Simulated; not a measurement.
# O4Ni2Na2, r2SCAN: a self-consistent calculation at fixed positions

Program: an electronic-structure code (development build), plane waves with its own PAW datasets. The cell matches entry 4124638 of the Crystallography Open Database, at 0.970 times its volume per atom.

## Input

Lengths are in Å, energies in eV and positions fractional. Keys for the starting density, mixing and convergence are left out.

```yaml
crystal:
  lattice:
    - [4.57555057, 1.4154269, -5.18264004]
    - [2.63784104, -1.4154269, 0.0]
    - [0.70013151, 1.4154269, 5.18264004]
  atoms:
    - { symbol: O, position: [0.2415, 0.278, 0.0365] }
    - { symbol: O, position: [0.7415, 0.278, 0.5365] }
    - { symbol: O, position: [0.2585, 0.722, 0.4635] }
    - { symbol: O, position: [0.7585, 0.722, 0.9635] }
    - { symbol: Ni, position: [0.0, 0.0, 0.0] }
    - { symbol: Ni, position: [0.5, 0.0, 0.5] }
    - { symbol: Na, position: [0.0, 0.5, 0.5] }
    - { symbol: Na, position: [0.5, 0.5, 0.0] }
kpoints:
  mp_grid: { grid: [4, 7, 4], shift: [0.5, 0.5, 0.0] }
magnetization:
  spin_polarized: true
scf:
  occupations: { method: fermi_dirac }
hamiltonian:
  pseudopotentials: { kind: paw }
  xc: r2scan
basis:
  ecutwfc: 500
```

## Result

- Free energy: -16942.8731 eV per cell, -2117.8591 eV per atom (its zero depends on the PAW datasets)
- Energy extrapolated to zero smearing: -16942.8581 eV per cell
- Valence electrons: 78
- k-points at the start of the run: 56
- Spin: collinear
- Total spin moment of the cell: about 2.0 μB

Electrons near each atom are the smooth valence density's integral over a sphere (radii in Å: O 0.95, Ni 1.38, Na 1.40). The spheres may overlap, only waves up to 11 Å⁻¹ are summed, and the values aren't ionic charges. The spin moments are the program's own, from other spheres that don't overlap.

| Atom | Electrons | Spin moment, μB |
|---|---|---|
| O 1 | 5.70 | 0.05 |
| O 2 | 5.70 | 0.05 |
| O 3 | 5.70 | 0.05 |
| O 4 | 5.70 | 0.05 |
| Ni 5 | 18.21 | 0.86 |
| Ni 6 | 18.21 | 0.86 |
| Na 7 | 8.68 | 0.00 |
| Na 8 | 8.68 | 0.00 |

Long-wave Fourier components of the smooth valence density, as its integral over the cell times exp(-iG·r), in electrons:

| h k l | d, Å | Re | Im |
|---|---|---|---|
| 1 0 -1 | 5.183 | 22.4 | 0.00 |
| 2 1 0 | 2.614 | 13.6 | 0.00 |
| 2 0 -2 | 2.591 | 23.7 | 0.00 |
| 1 1 1 | 2.471 | 21.9 | 0.00 |
| 0 1 0 | 2.456 | 9.31 | 0.00 |
| 1 0 1 | 2.456 | 9.31 | 0.00 |
| 1 1 -1 | 2.386 | 20.8 | 0.00 |
| 2 0 0 | 2.386 | 20.8 | 0.00 |
| 3 1 -1 | 2.218 | 47.4 | 0.00 |
| 0 0 2 | 2.084 | 44.2 | 0.00 |
| 1 -1 -1 | 2.084 | 44.2 | 0.00 |
| 0 1 2 | 1.978 | 3.20 | 0.00 |
| 2 1 -2 | 1.961 | 5.69 | 0.00 |
| 3 0 -1 | 1.961 | 5.69 | 0.00 |

This state isn't known to be the ground state.
